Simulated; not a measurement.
# H4Pb2, PBE: a self-consistent calculation at fixed positions

Program: an electronic-structure code (development build), plane waves with its own PAW datasets. The cell is a known structure type with other elements put in, at an estimated volume. It was generated, and needn't be a real material.

## Input

Lengths are in Å, energies in eV and positions fractional. Keys for the starting density, mixing and convergence are left out.

```yaml
crystal:
  lattice:
    - [-4.504378, 0.0, 0.0]
    - [0.0, 0.0, 4.625546]
    - [0.0, 4.078366, 2.312773]
  atoms:
    - { symbol: H, position: [0.5, 0.83, 0.34] }
    - { symbol: H, position: [0.5, 0.17, 0.66] }
    - { symbol: H, position: [0.0, 0.39, 0.34] }
    - { symbol: H, position: [0.0, 0.73, 0.66] }
    - { symbol: Pb, position: [0.0, 0.06, 0.0] }
    - { symbol: Pb, position: [0.5, 0.5, 0.0] }
kpoints:
  mp_grid: { grid: [4, 5, 5], shift: [0.5, 0.0, 0.0] }
magnetization:
  spin_polarized: false
scf:
  occupations: { method: fermi_dirac }
  lower_state_search: "off"
hamiltonian:
  pseudopotentials: { kind: paw }
  xc: pbe
total_charge: -2
basis:
  ecutwfc: 420
```

## Result

- Free energy: -23856.3216 eV per cell, -3976.0536 eV per atom (its zero depends on the PAW datasets)
- Energy extrapolated to zero smearing: -23856.2861 eV per cell
- Valence electrons: 34
- k-points at the start of the run: 18
- Spin: not polarised

Electrons near each atom are the smooth valence density's integral over a sphere (radii in Å: H 0.66, Pb 1.40). The spheres may overlap, only waves up to 11 Å⁻¹ are summed, and the values aren't ionic charges.

| Atom | Electrons |
|---|---|
| H 1 | 0.61 |
| H 2 | 0.61 |
| H 3 | 0.61 |
| H 4 | 0.61 |
| Pb 5 | 12.18 |
| Pb 6 | 12.18 |

Long-wave Fourier components of the smooth valence density, as its integral over the cell times exp(-iG·r), in electrons:

| h k l | d, Å | Re | Im |
|---|---|---|---|
| 0 0 1 | 4.078 | 17.4 | 0.00 |
| 0 1 0 | 4.024 | -0.61 | -3.21 |
| 0 1 1 | 4.024 | -0.61 | -3.21 |
| 1 1 0 | 3.001 | 13.0 | -2.48 |
| 1 1 1 | 3.001 | 13.0 | -2.48 |
| 1 -1 0 | 3.001 | 13.0 | 2.48 |
| 1 -1 -1 | 3.001 | 13.0 | 2.48 |
| 0 1 2 | 2.344 | -0.47 | -2.48 |
| 0 1 -1 | 2.344 | -0.47 | -2.48 |
| 0 2 1 | 2.313 | 11.2 | -4.44 |
| 2 0 0 | 2.252 | 12.4 | 0.00 |
| 1 1 2 | 2.079 | 10.7 | -2.04 |
| 1 1 -1 | 2.079 | 10.7 | -2.04 |
| 1 -1 1 | 2.079 | 10.7 | 2.04 |

This state isn't known to be the ground state.
